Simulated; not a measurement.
# Sc6Sb2Fe, PBE: a self-consistent calculation at fixed positions

Program: an electronic-structure code (development build), plane waves with its own PAW datasets. The cell is a slab in vacuum. It was generated, and needn't be a real material.

## Input

Lengths are in Å, energies in eV and positions fractional. Keys for the starting density, mixing and convergence are left out.

```yaml
crystal:
  lattice:
    - [8.823533, 0.0, 0.0]
    - [-3.346064, 7.067123, 0.0]
    - [0.0, 0.0, 13.041916]
  atoms:
    - { symbol: Sc, position: [0.830765, 0.157827, 0.142883] }
    - { symbol: Sc, position: [0.687486, 0.728982, 0.079214] }
    - { symbol: Sc, position: [0.028518, 0.932202, 0.216614] }
    - { symbol: Sb, position: [0.601223, 0.271725, 0.076289] }
    - { symbol: Sb, position: [0.100595, 0.570144, 0.253258] }
    - { symbol: Sc, position: [0.963949, 0.601844, 0.027518] }
    - { symbol: Sc, position: [0.253861, 0.331091, 0.131326] }
    - { symbol: Sc, position: [0.410548, 0.899714, 0.182022] }
    - { symbol: Fe, position: [0.964718, 0.993062, 0.029769] }
kpoints:
  mp_grid: { grid: [3, 3, 1], shift: [0.0, 0.5, 0.0] }
magnetization:
  spin_polarized: false
scf:
  occupations: { method: fermi_dirac }
  lower_state_search: "off"
hamiltonian:
  pseudopotentials: { kind: paw }
  xc: pbe
basis:
  ecutwfc: 420
```

## Result

- Free energy: -30258.3603 eV per cell, -3362.0400 eV per atom (its zero depends on the PAW datasets)
- Energy extrapolated to zero smearing: -30258.1119 eV per cell
- Valence electrons: 112
- k-points at the start of the run: 5
- Spin: not polarised

Electrons near each atom are the smooth valence density's integral over a sphere (radii in Å: Sc 1.40, Sb 1.40, Fe 1.40). The spheres may overlap, only waves up to 11 Å⁻¹ are summed, and the values aren't ionic charges.

| Atom | Electrons |
|---|---|
| Sc 1 | 9.54 |
| Sc 2 | 9.44 |
| Sc 3 | 9.45 |
| Sb 4 | 13.15 |
| Sb 5 | 13.08 |
| Sc 6 | 9.29 |
| Sc 7 | 9.26 |
| Sc 8 | 9.28 |
| Fe 9 | 15.45 |

Long-wave Fourier components of the smooth valence density, as its integral over the cell times exp(-iG·r), in electrons:

| h k l | d, Å | Re | Im |
|---|---|---|---|
| 0 0 1 | 13.042 | 68.0 | -67.0 |
| 1 0 0 | 7.975 | 26.7 | 6.60 |
| 0 1 0 | 7.067 | 9.24 | 1.39 |
| 1 -1 0 | 6.974 | 0.57 | -3.17 |
| 1 0 1 | 6.804 | 6.12 | 2.79 |
| 1 0 -1 | 6.804 | 17.6 | 30.6 |
| 0 0 2 | 6.521 | 4.55 | -56.9 |
| 0 1 1 | 6.213 | 11.9 | -8.67 |
| 0 1 -1 | 6.213 | 8.20 | -0.86 |
| 1 -1 1 | 6.150 | 14.3 | 2.75 |
| 1 -1 -1 | 6.150 | 9.01 | -13.3 |
| 1 0 2 | 5.048 | 9.03 | 24.9 |
| 1 0 -2 | 5.048 | -9.95 | 22.9 |
| 0 1 2 | 4.793 | -6.00 | -16.3 |

This state isn't known to be the ground state.
